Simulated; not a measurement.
# EuF3Cs, r2SCAN: a self-consistent calculation at fixed positions

Program: an electronic-structure code (development build), plane waves with its own PAW datasets. The cell is a known structure type with other elements put in, at an estimated volume. It was generated, and needn't be a real material.

## Input

Lengths are in Å, energies in eV and positions fractional. Keys for the starting density, mixing and convergence are left out.

```yaml
crystal:
  lattice:
    - [4.83860555, 0.0, 0.0]
    - [0.0, 4.83860555, 0.0]
    - [0.0, 0.0, 4.83860555]
  atoms:
    - { symbol: Eu, position: [0.0, 0.0, 0.0], spin: 7.0 }
    - { symbol: F, position: [0.5, 0.0, 0.0] }
    - { symbol: F, position: [0.0, 0.5, 0.0] }
    - { symbol: F, position: [0.0, 0.0, 0.5] }
    - { symbol: Cs, position: [0.5, 0.5, 0.5] }
kpoints:
  mp_grid: { grid: [4, 4, 4], shift: [0.0, 0.0, 0.0] }
magnetization:
  spin_polarized: true
scf:
  occupations: { method: fermi_dirac }
hamiltonian:
  pseudopotentials: { kind: paw }
  xc: r2scan
basis:
  ecutwfc: 500
```

## Result

- Free energy: -16904.5960 eV per cell, -3380.9192 eV per atom (its zero depends on the PAW datasets)
- Energy extrapolated to zero smearing: -16904.5840 eV per cell
- Valence electrons: 47
- k-points at the start of the run: 10
- Spin: collinear
- Total spin moment of the cell: about 7.0 μB

Electrons near each atom are the smooth valence density's integral over a sphere (radii in Å: Eu 1.40, F 0.96, Cs 1.40). The spheres may overlap, only waves up to 11 Å⁻¹ are summed, and the values aren't ionic charges. The spin moments are the program's own, from other spheres that don't overlap.

| Atom | Electrons | Spin moment, μB |
|---|---|---|
| Eu 1 | 14.87 | 6.72 |
| F 2 | 6.72 | -0.01 |
| F 3 | 6.72 | -0.01 |
| F 4 | 6.72 | -0.01 |
| Cs 5 | 6.67 | 0.01 |

Long-wave Fourier components of the smooth valence density, as its integral over the cell times exp(-iG·r), in electrons:

| h k l | d, Å | Re | Im |
|---|---|---|---|
| 0 0 1 | 4.839 | 14.1 | 0.00 |
| 0 1 0 | 4.839 | 14.1 | 0.00 |
| 1 0 0 | 4.839 | 14.1 | 0.00 |
| 0 1 1 | 3.421 | 8.75 | 0.00 |
| 0 1 -1 | 3.421 | 8.75 | 0.00 |
| 1 0 1 | 3.421 | 8.75 | 0.00 |
| 1 0 -1 | 3.421 | 8.75 | 0.00 |
| 1 1 0 | 3.421 | 8.75 | 0.00 |
| 1 -1 0 | 3.421 | 8.75 | 0.00 |
| 1 1 1 | 2.794 | -9.32 | 0.00 |
| 1 1 -1 | 2.794 | -9.32 | 0.00 |
| 1 -1 1 | 2.794 | -9.32 | 0.00 |
| 1 -1 -1 | 2.794 | -9.32 | 0.00 |
| 0 0 2 | 2.419 | 24.1 | 0.00 |

This state isn't known to be the ground state.
